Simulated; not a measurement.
# Sn2ZnNa6, r2SCAN: a self-consistent calculation at fixed positions

Program: an electronic-structure code (development build), plane waves with its own PAW datasets. The cell is strained, with displaced atoms. It was generated, and needn't be a real material.

## Input

Lengths are in Å, energies in eV and positions fractional. Keys for the starting density, mixing and convergence are left out.

```yaml
crystal:
  lattice:
    - [0.00628, 5.494945, -0.006872]
    - [5.034029, -2.741692, -0.007424]
    - [1.327346, 0.013081, -9.052595]
  atoms:
    - { symbol: Sn, position: [0.161368, 0.29837, 0.748131] }
    - { symbol: Sn, position: [0.862518, 0.726197, 0.250012] }
    - { symbol: Zn, position: [0.995639, 0.996104, 0.995044] }
    - { symbol: Na, position: [0.464813, 0.938952, 0.717916] }
    - { symbol: Na, position: [0.547765, 0.062545, 0.257288] }
    - { symbol: Na, position: [0.294995, 0.583908, 0.072869] }
    - { symbol: Na, position: [0.701215, 0.415831, 0.931927] }
    - { symbol: Na, position: [0.192054, 0.354035, 0.414058] }
    - { symbol: Na, position: [0.815148, 0.653818, 0.584865] }
kpoints:
  mp_grid: { grid: [4, 4, 2], shift: [0.0, 0.0, 0.0] }
magnetization:
  spin_polarized: false
scf:
  occupations: { method: fermi_dirac, width: 0.1306 }
  lower_state_search: "off"
hamiltonian:
  pseudopotentials: { kind: paw }
  xc: r2scan
basis:
  ecutwfc: 500
```

## Result

- Free energy: -24336.5701 eV per cell, -2704.0633 eV per atom (its zero depends on the PAW datasets)
- Energy extrapolated to zero smearing: -24336.5415 eV per cell
- Valence electrons: 94
- k-points at the start of the run: 20
- Spin: not polarised

Electrons near each atom are the smooth valence density's integral over a sphere (radii in Å: Sn 1.40, Zn 1.40, Na 1.40). The spheres may overlap, only waves up to 11 Å⁻¹ are summed, and the values aren't ionic charges.

| Atom | Electrons |
|---|---|
| Sn 1 | 12.31 |
| Sn 2 | 12.32 |
| Zn 3 | 11.24 |
| Na 4 | 8.24 |
| Na 5 | 8.25 |
| Na 6 | 8.25 |
| Na 7 | 8.25 |
| Na 8 | 8.24 |
| Na 9 | 8.24 |

Long-wave Fourier components of the smooth valence density, as its integral over the cell times exp(-iG·r), in electrons:

| h k l | d, Å | Re | Im |
|---|---|---|---|
| 0 0 1 | 9.050 | 9.97 | -0.09 |
| 0 1 0 | 4.982 | -2.99 | 0.79 |
| 1 0 0 | 4.816 | 10.0 | -0.32 |
| 1 -1 0 | 4.808 | 14.3 | 0.57 |
| 0 1 1 | 4.664 | 17.0 | -1.42 |
| 0 0 2 | 4.525 | -9.58 | -2.15 |
| 1 0 1 | 4.387 | 10.6 | -0.13 |
| 1 -1 -1 | 4.372 | 7.00 | -0.98 |
| 1 -1 1 | 4.130 | -3.29 | 0.19 |
| 1 0 -1 | 4.128 | -4.63 | 1.56 |
| 0 1 -1 | 4.116 | -7.65 | 0.69 |
| 0 1 2 | 3.626 | 5.72 | -1.23 |
| 1 0 2 | 3.425 | 11.3 | 2.91 |
| 1 -1 -2 | 3.414 | 11.2 | -3.45 |

This state isn't known to be the ground state.
